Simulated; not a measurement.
# C8, a composed functional: a self-consistent calculation at fixed positions

Program: an electronic-structure code (development build), plane waves with its own PAW datasets. The cell is strained, with displaced atoms. It was generated, and needn't be a real material.

## Input

Lengths are in Å, energies in eV and positions fractional. Keys for the starting density, mixing and convergence are left out.

```yaml
crystal:
  lattice:
    - [-1.798832, -0.024076, 1.79654]
    - [1.705695, -3.594668, 1.751555]
    - [1.795323, 3.636145, 1.744881]
  atoms:
    - { symbol: C, position: [0.012761, 0.96085, 0.992581] }
    - { symbol: C, position: [0.033944, 0.516858, 0.514923] }
    - { symbol: C, position: [0.458788, 0.989052, 0.52816] }
    - { symbol: C, position: [0.515082, 0.509137, 0.030863] }
    - { symbol: C, position: [0.984085, 0.130934, 0.394215] }
    - { symbol: C, position: [0.012865, 0.643194, 0.882592] }
    - { symbol: C, position: [0.495022, 0.135579, 0.849429] }
    - { symbol: C, position: [0.455907, 0.616735, 0.362668] }
kpoints:
  mp_grid: { grid: [7, 5, 5], shift: [0.0, 0.0, 0.0] }
magnetization:
  spin_polarized: false
scf:
  occupations: { method: fermi_dirac, width: 0.01 }
  lower_state_search: "off"
hamiltonian:
  pseudopotentials: { kind: paw }
  xc:
    exchange: { pbe: { weight: 1.0, kappa: 0.882, mu: 0.1759 } }
    correlation: pbesol
basis:
  ecutwfc: 420
```

## Result

- Free energy: -1992.4759 eV per cell, -249.0595 eV per atom (its zero depends on the PAW datasets)
- Energy extrapolated to zero smearing: -1992.4759 eV per cell
- Valence electrons: 32
- k-points at the start of the run: 88
- Spin: not polarised

Electrons near each atom are the smooth valence density's integral over a sphere (radii in Å: C 1.06). The spheres may overlap, only waves up to 11 Å⁻¹ are summed, and the values aren't ionic charges.

| Atom | Electrons |
|---|---|
| C 1 | 4.70 |
| C 2 | 4.69 |
| C 3 | 4.94 |
| C 4 | 4.76 |
| C 5 | 4.40 |
| C 6 | 4.98 |
| C 7 | 4.73 |
| C 8 | 4.97 |

Long-wave Fourier components of the smooth valence density, as its integral over the cell times exp(-iG·r), in electrons:

| h k l | d, Å | Re | Im |
|---|---|---|---|
| 0 0 1 | 4.115 | -0.31 | 0.68 |
| 0 1 0 | 4.052 | -0.08 | 1.28 |
| 0 1 -1 | 3.615 | -0.64 | -0.46 |
| 1 0 0 | 2.542 | 0.04 | -1.43 |
| 0 1 1 | 2.474 | -0.01 | 1.87 |
| 0 1 -2 | 2.181 | 0.04 | 0.45 |
| 1 0 -1 | 2.174 | 0.04 | 0.51 |
| 1 1 0 | 2.163 | 0.69 | 0.73 |
| 0 2 -1 | 2.152 | -0.62 | 1.09 |
| 1 0 1 | 2.151 | 0.10 | 0.95 |
| 1 -1 0 | 2.144 | -0.34 | -0.46 |
| 1 1 -1 | 2.098 | 5.39 | 6.23 |
| 1 -1 1 | 2.061 | 6.14 | -6.32 |
| 0 0 2 | 2.057 | 5.14 | 4.28 |

This state isn't known to be the ground state.
